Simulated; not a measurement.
# S24Ge8Tl8, PBEsol: a self-consistent calculation at fixed positions

Program: an electronic-structure code (development build), plane waves with its own PAW datasets. The cell is a slab in vacuum. It was generated, and needn't be a real material.

## Input

Lengths are in Å, energies in eV and positions fractional. Keys for the starting density, mixing and convergence are left out.

```yaml
crystal:
  lattice:
    - [6.738137, 0.0, 0.0]
    - [0.008073, 7.942974, 0.0]
    - [0.0, 0.0, 30.567737]
  atoms:
    - { symbol: S, position: [0.80347, 0.618955, 0.094339] }
    - { symbol: S, position: [0.331631, 0.110784, 0.232554] }
    - { symbol: S, position: [0.887398, 0.641709, 0.386749] }
    - { symbol: S, position: [0.361377, 0.125117, 0.538483] }
    - { symbol: S, position: [0.803187, 0.009006, 0.089904] }
    - { symbol: S, position: [0.334704, 0.504141, 0.239582] }
    - { symbol: S, position: [0.859471, 0.014261, 0.388558] }
    - { symbol: S, position: [0.408855, 0.515555, 0.530263] }
    - { symbol: Ge, position: [0.829754, 0.832686, 0.135809] }
    - { symbol: Ge, position: [0.349483, 0.334867, 0.284505] }
    - { symbol: Ge, position: [0.877956, 0.849157, 0.430341] }
    - { symbol: Ge, position: [0.417522, 0.341234, 0.578435] }
    - { symbol: Ge, position: [0.804511, 0.819292, 0.04648] }
    - { symbol: Ge, position: [0.328662, 0.325166, 0.186428] }
    - { symbol: Ge, position: [0.878023, 0.832182, 0.341965] }
    - { symbol: Ge, position: [0.371025, 0.331397, 0.478518] }
    - { symbol: Tl, position: [0.306002, 0.073041, 0.090773] }
    - { symbol: Tl, position: [0.873865, 0.565676, 0.237595] }
    - { symbol: Tl, position: [0.368074, 0.05698, 0.383281] }
    - { symbol: Tl, position: [0.881658, 0.594646, 0.53691] }
    - { symbol: Tl, position: [0.311182, 0.571867, 0.09293] }
    - { symbol: Tl, position: [0.8625, 0.086539, 0.241948] }
    - { symbol: Tl, position: [0.378315, 0.587015, 0.382479] }
    - { symbol: Tl, position: [0.895203, 0.108713, 0.524354] }
    - { symbol: S, position: [0.556482, 0.305062, 0.022243] }
    - { symbol: S, position: [0.066442, 0.800151, 0.173774] }
    - { symbol: S, position: [0.636258, 0.305927, 0.323187] }
    - { symbol: S, position: [0.125409, 0.828171, 0.466753] }
    - { symbol: S, position: [0.077817, 0.306022, 0.024736] }
    - { symbol: S, position: [0.60089, 0.820567, 0.174073] }
    - { symbol: S, position: [0.133735, 0.308862, 0.322344] }
    - { symbol: S, position: [0.633123, 0.834431, 0.467737] }
    - { symbol: S, position: [0.548495, 0.814999, 0.005823] }
    - { symbol: S, position: [0.087303, 0.304755, 0.156982] }
    - { symbol: S, position: [0.643365, 0.823261, 0.304648] }
    - { symbol: S, position: [0.126308, 0.335857, 0.449227] }
    - { symbol: S, position: [0.065517, 0.807973, 0.011908] }
    - { symbol: S, position: [0.59226, 0.336003, 0.155585] }
    - { symbol: S, position: [0.097678, 0.839348, 0.300956] }
    - { symbol: S, position: [0.624831, 0.321478, 0.451814] }
kpoints:
  mp_grid: { grid: [3, 3, 1], shift: [0.0, 0.5, 0.0] }
magnetization:
  spin_polarized: false
scf:
  occupations: { method: fermi_dirac }
  lower_state_search: "off"
hamiltonian:
  pseudopotentials: { kind: paw }
  xc: pbesol
basis:
  ecutwfc: 420
```

## Result

- Free energy: -145616.3462 eV per cell, -3640.4087 eV per atom (its zero depends on the PAW datasets)
- Energy extrapolated to zero smearing: -145615.7350 eV per cell
- Valence electrons: 360
- k-points at the start of the run: 5
- Spin: not polarised

Electrons near each atom are the smooth valence density's integral over a sphere (radii in Å: S 1.32, Ge 1.40, Tl 1.40). The spheres may overlap, only waves up to 11 Å⁻¹ are summed, and the values aren't ionic charges.

| Atom | Electrons |
|---|---|
| S 1 | 5.49 |
| S 2 | 5.29 |
| S 3 | 5.66 |
| S 4 | 5.36 |
| S 5 | 5.83 |
| S 6 | 5.78 |
| S 7 | 6.08 |
| S 8 | 5.63 |
| Ge 9 | 14.64 |
| Ge 10 | 14.24 |
| Ge 11 | 14.80 |
| Ge 12 | 13.32 |
| Ge 13 | 14.13 |
| Ge 14 | 14.37 |
| Ge 15 | 14.75 |
| Ge 16 | 14.36 |
| Tl 17 | 11.11 |
| Tl 18 | 11.14 |
| Tl 19 | 11.12 |
| Tl 20 | 11.10 |
| Tl 21 | 11.10 |
| Tl 22 | 11.13 |
| Tl 23 | 11.12 |
| Tl 24 | 11.12 |
| S 25 | 4.74 |
| S 26 | 5.43 |
| S 27 | 5.10 |
| S 28 | 5.41 |
| S 29 | 4.75 |
| S 30 | 5.46 |
| S 31 | 5.61 |
| S 32 | 5.40 |
| S 33 | 5.14 |
| S 34 | 5.65 |
| S 35 | 5.47 |
| S 36 | 5.62 |
| S 37 | 5.23 |
| S 38 | 5.37 |
| S 39 | 5.50 |
| S 40 | 5.59 |

Long-wave Fourier components of the smooth valence density, as its integral over the cell times exp(-iG·r), in electrons:

| h k l | d, Å | Re | Im |
|---|---|---|---|
| 0 0 1 | 30.568 | -48.5 | -180 |
| 0 0 2 | 15.284 | 43.6 | -23.4 |
| 0 0 3 | 10.189 | -29.3 | -33.2 |
| 0 1 0 | 7.943 | 1.63 | -0.64 |
| 0 1 1 | 7.688 | 18.9 | 16.8 |
| 0 1 -1 | 7.688 | 2.76 | 31.7 |
| 0 0 4 | 7.642 | 14.3 | -31.9 |
| 0 1 2 | 7.048 | -6.20 | 24.4 |
| 0 1 -2 | 7.048 | 19.7 | -0.92 |
| 1 0 0 | 6.738 | 2.86 | 0.24 |
| 1 0 1 | 6.580 | 5.79 | -3.55 |
| 1 0 -1 | 6.580 | 5.18 | 17.5 |
| 0 1 3 | 6.264 | 61.5 | -5.32 |
| 0 1 -3 | 6.264 | -33.6 | 54.3 |

This state isn't known to be the ground state.
